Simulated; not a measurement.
# CoC2N2S2, r2SCAN +U: a self-consistent calculation at fixed positions

Program: an electronic-structure code (development build), plane waves with its own PAW datasets. The cell matches entry 4330304 of the Crystallography Open Database, at 1.035 times its volume per atom.

## Input

Lengths are in Å, energies in eV and positions fractional. Keys for the starting density, mixing and convergence are left out.

```yaml
crystal:
  lattice:
    - [5.35880435, 1.88391364, 0.0]
    - [5.35880435, -1.88391364, 0.0]
    - [1.70464791, 0.0, -5.99931799]
  atoms:
    - { symbol: Co, position: [0.0, 0.0, 0.0] }
    - { symbol: C, position: [0.76443, 0.76443, 0.78138] }
    - { symbol: C, position: [0.23557, 0.23557, 0.21862] }
    - { symbol: "N", position: [0.86195, 0.86195, 0.82706] }
    - { symbol: "N", position: [0.13805, 0.13805, 0.17294] }
    - { symbol: S, position: [0.61852, 0.61852, 0.73194] }
    - { symbol: S, position: [0.38148, 0.38148, 0.26806] }
kpoints:
  mp_grid: { grid: [5, 5, 3], shift: [0.0, 0.0, 0.5] }
magnetization:
  spin_polarized: true
scf:
  occupations: { method: cold, width: 0.0116 }
hamiltonian:
  pseudopotentials: { kind: paw }
  xc: r2scan
  hubbard:
    projectors: all-electron-ortho-atomic
    sites: [{ species: Co, l: d, u: 3.25, j: 0.99 }]
basis:
  ecutwfc: 500
```

## Result

- Free energy: -8214.9595 eV per cell, -1173.5656 eV per atom (its zero depends on the PAW datasets)
- Energy extrapolated to zero smearing: -8214.9595 eV per cell
- Valence electrons: 47
- k-points at the start of the run: 24
- Spin: collinear
- Total spin moment of the cell: about 3.0 μB

Electrons near each atom are the smooth valence density's integral over a sphere (radii in Å: Co 1.39, C 1.06, N 1.02, S 1.32). The spheres may overlap, only waves up to 11 Å⁻¹ are summed, and the values aren't ionic charges. The spin moments are the program's own, from other spheres that don't overlap.

| Atom | Electrons | Spin moment, μB |
|---|---|---|
| Co 1 | 16.12 | 2.55 |
| C 2 | 4.84 | 0.00 |
| C 3 | 4.84 | 0.00 |
| N 4 | 5.39 | 0.02 |
| N 5 | 5.39 | 0.02 |
| S 6 | 5.63 | 0.03 |
| S 7 | 5.63 | 0.03 |

Eigenvalues of the Hubbard occupation matrices (spin up; spin down):

- Co 1 3d: 0.99 0.99 0.99 1.00 1.00; 0.03 0.12 0.15 0.98 0.99

Long-wave Fourier components of the smooth valence density, as its integral over the cell times exp(-iG·r), in electrons:

| h k l | d, Å | Re | Im |
|---|---|---|---|
| 0 0 1 | 5.999 | 19.8 | 0.00 |
| 1 1 0 | 5.155 | 7.94 | 0.00 |
| 1 1 1 | 4.577 | 12.4 | 0.00 |
| 1 0 0 | 3.539 | 13.9 | 0.00 |
| 0 1 0 | 3.539 | 13.9 | 0.00 |
| 1 1 -1 | 3.469 | 12.7 | 0.00 |
| 1 0 1 | 3.182 | 2.28 | 0.00 |
| 0 1 1 | 3.182 | 2.28 | 0.00 |
| 0 0 2 | 3.000 | -0.35 | 0.00 |
| 1 1 2 | 2.969 | 9.67 | 0.00 |
| 1 0 -1 | 2.930 | 26.6 | 0.00 |
| 0 1 -1 | 2.930 | 26.6 | 0.00 |
| 2 2 1 | 2.645 | 13.9 | 0.00 |
| 2 2 0 | 2.577 | 5.17 | 0.00 |

This state isn't known to be the ground state.
